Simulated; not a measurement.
# Ni4As4Se4Ge, PBE: a self-consistent calculation at fixed positions

Program: an electronic-structure code (development build), plane waves with its own PAW datasets. The cell is a crystal's, with a point defect. It was generated, and needn't be a real material.

## Input

Lengths are in Å, energies in eV and positions fractional. Keys for the starting density, mixing and convergence are left out.

```yaml
crystal:
  lattice:
    - [5.87669, -0.006601, -0.007299]
    - [-0.006601, 5.86409, -0.005646]
    - [-0.007299, -0.005646, 5.854287]
  atoms:
    - { symbol: Ni, position: [0.001296, 0.00176, 0.99605] }
    - { symbol: Ni, position: [0.502715, 0.998448, 0.498797] }
    - { symbol: Ni, position: [0.500664, 0.49885, 0.003603] }
    - { symbol: Ni, position: [0.99984, 0.504447, 0.499127] }
    - { symbol: As, position: [0.621678, 0.622332, 0.612794] }
    - { symbol: As, position: [0.882099, 0.379014, 0.126275] }
    - { symbol: As, position: [0.130285, 0.883683, 0.380015] }
    - { symbol: As, position: [0.372321, 0.127559, 0.879421] }
    - { symbol: Se, position: [0.387188, 0.383174, 0.374783] }
    - { symbol: Se, position: [0.112207, 0.623769, 0.875147] }
    - { symbol: Se, position: [0.87076, 0.123405, 0.619335] }
    - { symbol: Se, position: [0.618045, 0.881254, 0.119585] }
    - { symbol: Ge, position: [0.79351, 0.651397, 0.928995] }
kpoints:
  mp_grid: { grid: [3, 3, 3], shift: [0.0, 0.0, 0.0] }
magnetization:
  spin_polarized: false
scf:
  occupations: { method: fermi_dirac }
  lower_state_search: "off"
hamiltonian:
  pseudopotentials: { kind: paw }
  xc: pbe
basis:
  ecutwfc: 420
```

## Result

- Free energy: -68947.2827 eV per cell, -5303.6371 eV per atom (its zero depends on the PAW datasets)
- Energy extrapolated to zero smearing: -68947.1781 eV per cell
- Valence electrons: 210
- k-points at the start of the run: 14
- Spin: not polarised

Electrons near each atom are the smooth valence density's integral over a sphere (radii in Å: Ni 1.38, As 1.40, Se 1.40, Ge 1.40). The spheres may overlap, only waves up to 11 Å⁻¹ are summed, and the values aren't ionic charges.

| Atom | Electrons |
|---|---|
| Ni 1 | 18.01 |
| Ni 2 | 17.92 |
| Ni 3 | 18.41 |
| Ni 4 | 17.90 |
| As 5 | 14.53 |
| As 6 | 14.59 |
| As 7 | 14.05 |
| As 8 | 14.05 |
| Se 9 | 15.13 |
| Se 10 | 15.80 |
| Se 11 | 15.12 |
| Se 12 | 15.57 |
| Ge 13 | 15.67 |

Long-wave Fourier components of the smooth valence density, as its integral over the cell times exp(-iG·r), in electrons:

| h k l | d, Å | Re | Im |
|---|---|---|---|
| 1 0 0 | 5.877 | 2.76 | 12.6 |
| 0 1 0 | 5.864 | -7.34 | 9.96 |
| 0 0 1 | 5.854 | 10.3 | 4.36 |
| 1 -1 0 | 4.156 | 6.50 | -8.16 |
| 1 0 -1 | 4.153 | 8.76 | 3.32 |
| 0 1 -1 | 4.147 | -1.23 | 10.4 |
| 1 1 0 | 4.146 | -10.5 | -2.55 |
| 1 0 1 | 4.142 | -0.97 | 13.6 |
| 0 1 1 | 4.139 | -9.72 | 6.88 |
| 1 -1 -1 | 3.389 | 26.7 | -9.51 |
| 1 1 -1 | 3.389 | 13.6 | 0.91 |
| 1 -1 1 | 3.388 | 34.6 | -5.79 |
| 1 1 1 | 3.379 | 13.4 | -6.70 |
| 2 0 0 | 2.938 | 49.8 | 4.19 |

This state isn't known to be the ground state.
